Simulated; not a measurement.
# Cs3S2Pt8H, LDA: a self-consistent calculation at fixed positions

Program: an electronic-structure code (development build), plane waves with its own PAW datasets. The cell is a known structure type with other elements put in, then strained and with its atoms displaced. It was generated, and needn't be a real material.

## Input

Lengths are in Å, energies in eV and positions fractional. Keys for the starting density, mixing and convergence are left out.

```yaml
crystal:
  lattice:
    - [6.044891, 3.751377, 0.228823]
    - [5.680317, -3.129591, 0.341296]
    - [3.058569, 0.321331, -8.240173]
  atoms:
    - { symbol: Cs, position: [0.005052, 0.001731, 0.996862] }
    - { symbol: Cs, position: [0.200052, 0.193845, 0.386267] }
    - { symbol: Cs, position: [0.803868, 0.796116, 0.610484] }
    - { symbol: S, position: [0.414495, 0.438642, 0.768199] }
    - { symbol: S, position: [0.584908, 0.564947, 0.23935] }
    - { symbol: Pt, position: [0.69532, 0.270495, 0.31119] }
    - { symbol: Pt, position: [0.734052, 0.299707, 0.695511] }
    - { symbol: Pt, position: [0.290457, 0.728163, 0.695232] }
    - { symbol: Pt, position: [0.26687, 0.695381, 0.308382] }
    - { symbol: Pt, position: [0.384934, 0.388731, 0.980784] }
    - { symbol: Pt, position: [0.605576, 0.61814, 0.021938] }
    - { symbol: Pt, position: [0.273518, 0.287262, 0.746303] }
    - { symbol: Pt, position: [0.719031, 0.697037, 0.256992] }
    - { symbol: H, position: [0.488209, 0.506758, 0.994157] }
kpoints:
  mp_grid: { grid: [3, 3, 2], shift: [0.0, 0.0, 0.5] }
magnetization:
  spin_polarized: false
scf:
  occupations: { method: fermi_dirac }
  lower_state_search: "off"
hamiltonian:
  pseudopotentials: { kind: paw }
  xc: lda
basis:
  ecutwfc: 420
```

## Result

- Free energy: -116198.4711 eV per cell, -8299.8908 eV per atom (its zero depends on the PAW datasets)
- Energy extrapolated to zero smearing: -116198.4052 eV per cell
- Valence electrons: 184
- k-points at the start of the run: 9
- Spin: not polarised

Electrons near each atom are the smooth valence density's integral over a sphere (radii in Å: Cs 1.40, S 1.32, Pt 1.40, H 0.66). The spheres may overlap, only waves up to 11 Å⁻¹ are summed, and the values aren't ionic charges.

| Atom | Electrons |
|---|---|
| Cs 1 | 6.72 |
| Cs 2 | 6.70 |
| Cs 3 | 6.70 |
| S 4 | 11.18 |
| S 5 | 12.05 |
| Pt 6 | 17.80 |
| Pt 7 | 17.29 |
| Pt 8 | 17.83 |
| Pt 9 | 17.32 |
| Pt 10 | 18.01 |
| Pt 11 | 17.83 |
| Pt 12 | 17.61 |
| Pt 13 | 18.00 |
| H 14 | 1.25 |

Long-wave Fourier components of the smooth valence density, as its integral over the cell times exp(-iG·r), in electrons:

| h k l | d, Å | Re | Im |
|---|---|---|---|
| 0 0 1 | 8.374 | 6.45 | 0.18 |
| 1 0 0 | 6.079 | -40.5 | -1.60 |
| 0 1 0 | 5.620 | -45.1 | 0.06 |
| 1 1 0 | 5.579 | 40.4 | -0.62 |
| 1 0 1 | 5.462 | 11.3 | 0.91 |
| 1 1 1 | 5.454 | -18.9 | -0.81 |
| 0 1 1 | 4.942 | 10.6 | 1.77 |
| 1 0 -1 | 4.512 | -42.7 | -3.56 |
| 0 1 -1 | 4.433 | -39.8 | -1.26 |
| 0 0 2 | 4.187 | -42.4 | 2.09 |
| 1 1 -1 | 4.111 | 13.9 | -0.18 |
| 1 1 2 | 3.965 | -19.9 | 1.94 |
| 1 0 2 | 3.821 | 15.0 | -1.01 |
| 0 1 2 | 3.563 | 18.9 | 0.24 |

This state isn't known to be the ground state.
